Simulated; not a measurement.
# Ti2N2Br2, a composed functional: a self-consistent calculation at fixed positions

Program: an electronic-structure code (development build), plane waves with its own PAW datasets. The cell is strained, with displaced atoms. It was generated, and needn't be a real material.

## Input

Lengths are in Å, energies in eV and positions fractional. Keys for the starting density, mixing and convergence are left out.

```yaml
crystal:
  lattice:
    - [4.047109, 0.01516, 0.046591]
    - [0.012929, 3.422961, -0.0231]
    - [0.098853, -0.057469, 8.470071]
  atoms:
    - { symbol: Ti, position: [0.05142, 0.497081, 0.075029] }
    - { symbol: Ti, position: [0.51846, 0.012745, 0.94182] }
    - { symbol: "N", position: [0.976921, 0.038176, 0.966758] }
    - { symbol: "N", position: [0.497691, 0.534645, 0.029922] }
    - { symbol: Br, position: [0.996536, 0.00305, 0.344747] }
    - { symbol: Br, position: [0.466655, 0.51385, 0.672116] }
kpoints:
  mp_grid: { grid: [5, 5, 2], shift: [0.0, 0.5, 0.0] }
magnetization:
  spin_polarized: false
scf:
  occupations: { method: fermi_dirac }
  lower_state_search: "off"
hamiltonian:
  pseudopotentials: { kind: paw }
  xc: { exchange: r2scan, correlation: pbe }
basis:
  ecutwfc: 500
```

## Result

- Free energy: -11371.2554 eV per cell, -1895.2092 eV per atom (its zero depends on the PAW datasets)
- Energy extrapolated to zero smearing: -11371.2537 eV per cell
- Valence electrons: 48
- k-points at the start of the run: 26
- Spin: not polarised

Electrons near each atom are the smooth valence density's integral over a sphere (radii in Å: Ti 1.40, N 1.02, Br 1.40). The spheres may overlap, only waves up to 11 Å⁻¹ are summed, and the values aren't ionic charges.

| Atom | Electrons |
|---|---|
| Ti 1 | 11.66 |
| Ti 2 | 11.88 |
| N 3 | 5.12 |
| N 4 | 5.22 |
| Br 5 | 6.04 |
| Br 6 | 6.04 |

Long-wave Fourier components of the smooth valence density, as the integral over the cell of the density times exp(-iG·r), in electrons:

| h k l | d, Å | Re | Im |
|---|---|---|---|
| 0 0 1 | 8.468 | 22.9 | -0.59 |
| 0 0 2 | 4.234 | 15.3 | -0.64 |
| 1 0 0 | 4.046 | -0.35 | -2.03 |
| 1 0 1 | 3.684 | -2.00 | -12.1 |
| 1 0 -1 | 3.618 | -0.24 | 10.6 |
| 0 1 0 | 3.423 | -0.04 | -0.61 |
| 0 1 -1 | 3.188 | -0.23 | -2.79 |
| 0 1 1 | 3.158 | 0.17 | 1.11 |
| 1 0 2 | 2.960 | -4.05 | -2.81 |
| 1 0 -2 | 2.892 | 2.11 | 2.84 |
| 0 0 3 | 2.823 | 15.0 | -1.34 |
| 0 1 -2 | 2.680 | 0.29 | -16.5 |
| 0 1 2 | 2.644 | 2.33 | 15.0 |
| 1 1 0 | 2.623 | -1.97 | 2.51 |

This state isn't known to be the ground state.
